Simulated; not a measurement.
# Mo2Ge2Dy2, r2SCAN: a self-consistent calculation at fixed positions

Program: an electronic-structure code (development build), plane waves with its own PAW datasets. The cell is a known structure type with other elements put in, then strained and with its atoms displaced. It was generated, and needn't be a real material.

## Input

Lengths are in Å, energies in eV and positions fractional. Keys for the starting density, mixing and convergence are left out.

```yaml
crystal:
  lattice:
    - [4.166813, 0.003128, 0.002593]
    - [0.003128, 4.172859, 0.030772]
    - [0.004888, 0.05802, 7.768525]
  atoms:
    - { symbol: Mo, position: [0.756611, 0.251372, 0.000763] }
    - { symbol: Mo, position: [0.274154, 0.742741, 0.994624] }
    - { symbol: Ge, position: [0.249197, 0.238558, 0.251934] }
    - { symbol: Ge, position: [0.741416, 0.7834, 0.733785] }
    - { symbol: Dy, position: [0.239918, 0.249133, 0.653584] }
    - { symbol: Dy, position: [0.74927, 0.769669, 0.343564] }
kpoints:
  mp_grid: { grid: [4, 4, 3], shift: [0.0, 0.0, 0.5] }
magnetization:
  spin_polarized: false
scf:
  occupations: { method: fermi_dirac }
  lower_state_search: standard
hamiltonian:
  pseudopotentials: { kind: paw }
  xc: r2scan
basis:
  ecutwfc: 500
```

## Result

- Free energy: -39769.6307 eV per cell, -6628.2718 eV per atom (its zero depends on the PAW datasets)
- Energy extrapolated to zero smearing: -39769.2603 eV per cell
- Valence electrons: 96
- k-points at the start of the run: 26
- Spin: not polarised

Electrons near each atom are the smooth valence density's integral over a sphere (radii in Å: Mo 1.40, Ge 1.40, Dy 1.40). The spheres may overlap, only waves up to 11 Å⁻¹ are summed, and the values aren't ionic charges.

| Atom | Electrons |
|---|---|
| Mo 1 | 12.31 |
| Mo 2 | 12.32 |
| Ge 3 | 13.07 |
| Ge 4 | 13.07 |
| Dy 5 | 17.84 |
| Dy 6 | 17.83 |

Long-wave Fourier components of the smooth valence density, as its integral over the cell times exp(-iG·r), in electrons:

| h k l | d, Å | Re | Im |
|---|---|---|---|
| 0 0 1 | 7.768 | 3.29 | 0.12 |
| 0 1 0 | 4.173 | 4.65 | -0.35 |
| 1 0 0 | 4.167 | -0.78 | 0.13 |
| 0 0 2 | 3.884 | -13.7 | -1.62 |
| 0 1 1 | 3.699 | 0.21 | -0.65 |
| 1 0 1 | 3.674 | 1.08 | -0.54 |
| 1 0 -1 | 3.670 | -3.97 | -0.79 |
| 0 1 -1 | 3.653 | -3.76 | -0.72 |
| 1 1 0 | 2.951 | -28.9 | 0.20 |
| 1 -1 0 | 2.946 | 28.8 | 5.91 |
| 0 1 2 | 2.864 | -24.6 | 0.90 |
| 1 0 2 | 2.843 | -20.3 | -0.86 |
| 1 0 -2 | 2.839 | 19.1 | 0.65 |
| 0 1 -2 | 2.822 | 17.1 | -0.93 |

This state isn't known to be the ground state.
